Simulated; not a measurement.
# K2NaAlF6, PBE: a self-consistent calculation at fixed positions

Program: an electronic-structure code (development build), plane waves with its own PAW datasets. The cell is strained, with displaced atoms. It was generated, and needn't be a real material.

## Input

Lengths are in Å, energies in eV and positions fractional. Keys for the starting density, mixing and convergence are left out.

```yaml
crystal:
  lattice:
    - [0.004907, 4.081675, 4.022276]
    - [4.084746, 0.026764, 4.000419]
    - [4.13479, 4.109862, -0.02328]
  atoms:
    - { symbol: K, position: [0.252167, 0.240363, 0.259167] }
    - { symbol: K, position: [0.749935, 0.765368, 0.756984] }
    - { symbol: Na, position: [0.499806, 0.521091, 0.48369] }
    - { symbol: Al, position: [0.999418, 0.000809, 0.976645] }
    - { symbol: F, position: [0.765607, 0.243794, 0.191236] }
    - { symbol: F, position: [0.25344, 0.780279, 0.199399] }
    - { symbol: F, position: [0.197795, 0.7854, 0.798273] }
    - { symbol: F, position: [0.775819, 0.21883, 0.808458] }
    - { symbol: F, position: [0.196027, 0.185677, 0.777614] }
    - { symbol: F, position: [0.775941, 0.778555, 0.238197] }
kpoints:
  mp_grid: { grid: [4, 4, 4], shift: [0.5, 0.0, 0.5] }
magnetization:
  spin_polarized: false
scf:
  occupations: { method: fermi_dirac }
  lower_state_search: "off"
hamiltonian:
  pseudopotentials: { kind: paw }
  xc: pbe
basis:
  ecutwfc: 420
```

## Result

- Free energy: -9962.5745 eV per cell, -996.2574 eV per atom (its zero depends on the PAW datasets)
- Energy extrapolated to zero smearing: -9962.5745 eV per cell
- Valence electrons: 72
- k-points at the start of the run: 32
- Spin: not polarised

Electrons near each atom are the smooth valence density's integral over a sphere (radii in Å: K 1.40, Na 1.40, Al 1.40, F 0.96). The spheres may overlap, only waves up to 11 Å⁻¹ are summed, and the values aren't ionic charges.

| Atom | Electrons |
|---|---|
| K 1 | 7.83 |
| K 2 | 7.84 |
| Na 3 | 8.43 |
| Al 4 | 7.23 |
| F 5 | 6.76 |
| F 6 | 6.75 |
| F 7 | 6.84 |
| F 8 | 6.85 |
| F 9 | 6.88 |
| F 10 | 6.78 |

Long-wave Fourier components of the smooth valence density, as the integral over the cell of the density times exp(-iG·r), in electrons:

| h k l | d, Å | Re | Im |
|---|---|---|---|
| 0 0 1 | 4.739 | 3.84 | -0.71 |
| 1 1 1 | 4.703 | 4.04 | 1.07 |
| 1 0 0 | 4.696 | 0.38 | 0.53 |
| 0 1 0 | 4.662 | 2.63 | 1.25 |
| 0 1 1 | 4.107 | 9.38 | 1.98 |
| 1 0 1 | 4.082 | 9.05 | 5.33 |
| 1 1 0 | 4.023 | 10.1 | -3.64 |
| 1 1 2 | 2.915 | 8.86 | 0.95 |
| 1 0 -1 | 2.890 | 7.83 | -3.21 |
| 1 -1 0 | 2.876 | 6.96 | -0.37 |
| 0 1 -1 | 2.866 | 7.78 | -4.52 |
| 2 1 1 | 2.865 | 8.77 | 1.03 |
| 1 2 1 | 2.858 | 9.13 | -4.89 |
| 0 1 2 | 2.487 | -9.39 | -0.28 |

This state isn't known to be the ground state.
